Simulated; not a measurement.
# Tl3Y3Mg3, PBE0: a self-consistent calculation at fixed positions

Program: an electronic-structure code (development build), plane waves with its own PAW datasets. The cell matches entry 7222790 of the Crystallography Open Database, at 1.041 times its volume per atom.

## Input

Lengths are in Å, energies in eV and positions fractional. Keys for the starting density, mixing and convergence are left out.

```yaml
crystal:
  lattice:
    - [3.803212, 6.587356, 0.0]
    - [-3.803212, 6.587356, 0.0]
    - [0.0, 0.0, 4.660645]
  atoms:
    - { symbol: Tl, position: [0.3333, 0.3334, 0.5] }
    - { symbol: Tl, position: [0.6667, 0.6666, 0.5] }
    - { symbol: "Y", position: [0.5712, 0.4288, 0.0] }
    - { symbol: "Y", position: [0.4288, 0.0, 0.0] }
    - { symbol: "Y", position: [0.0, 0.5712, 0.0] }
    - { symbol: Tl, position: [0.0, 0.0, 0.0] }
    - { symbol: Mg, position: [0.2442, 0.7558, 0.5] }
    - { symbol: Mg, position: [0.7558, 0.0, 0.5] }
    - { symbol: Mg, position: [0.0, 0.2442, 0.5] }
kpoints:
  mp_grid: { grid: [2, 2, 2], shift: [0, 0, 0] }
magnetization:
  spin_polarized: false
scf:
  occupations: { method: fermi_dirac }
hamiltonian:
  pseudopotentials: { kind: paw }
  xc: pbe0
basis:
  ecutwfc: 420
```

## Result

The hybrid ran on the mesh above. Its free energy and density were then corrected to a 3×3×4 mesh, by adding the change that a PBE run showed between the two meshes.

- Free energy: -51663.0634 eV per cell, -5740.3404 eV per atom (its zero depends on the PAW datasets)
- Valence electrons: 102
- k-points at the start of the run: 6
- Spin: not polarised

Electrons near each atom are the smooth valence density's integral over a sphere (radii in Å: Tl 1.40, Y 1.40, Mg 1.40). The spheres may overlap, only waves up to 11 Å⁻¹ are summed, and the values aren't ionic charges.

| Atom | Electrons |
|---|---|
| Tl 1 | 11.51 |
| Tl 2 | 11.51 |
| Y 3 | 8.71 |
| Y 4 | 8.71 |
| Y 5 | 8.71 |
| Tl 6 | 11.47 |
| Mg 7 | 8.92 |
| Mg 8 | 8.92 |
| Mg 9 | 8.92 |

Long-wave Fourier components of the smooth valence density, as its integral over the cell times exp(-iG·r), in electrons:

| h k l | d, Å | Re | Im |
|---|---|---|---|
| 0 1 0 | 6.587 | 2.39 | 0.00 |
| 1 1 0 | 6.587 | 2.40 | 0.00 |
| 1 0 0 | 6.587 | 2.40 | 0.00 |
| 0 0 1 | 4.661 | -12.1 | 0.00 |
| 0 1 1 | 3.805 | 3.70 | 0.00 |
| 0 1 -1 | 3.805 | 3.70 | 0.00 |
| 1 0 1 | 3.805 | 3.69 | 0.00 |
| 1 0 -1 | 3.805 | 3.69 | 0.00 |
| 1 1 1 | 3.805 | 3.69 | 0.00 |
| 1 1 -1 | 3.805 | 3.69 | 0.00 |
| 1 -1 0 | 3.803 | 11.1 | 4.30 |
| 1 2 0 | 3.803 | 11.1 | 4.30 |
| 2 1 0 | 3.803 | 11.1 | -4.30 |
| 0 2 0 | 3.294 | 5.40 | 0.00 |

This state isn't known to be the ground state.
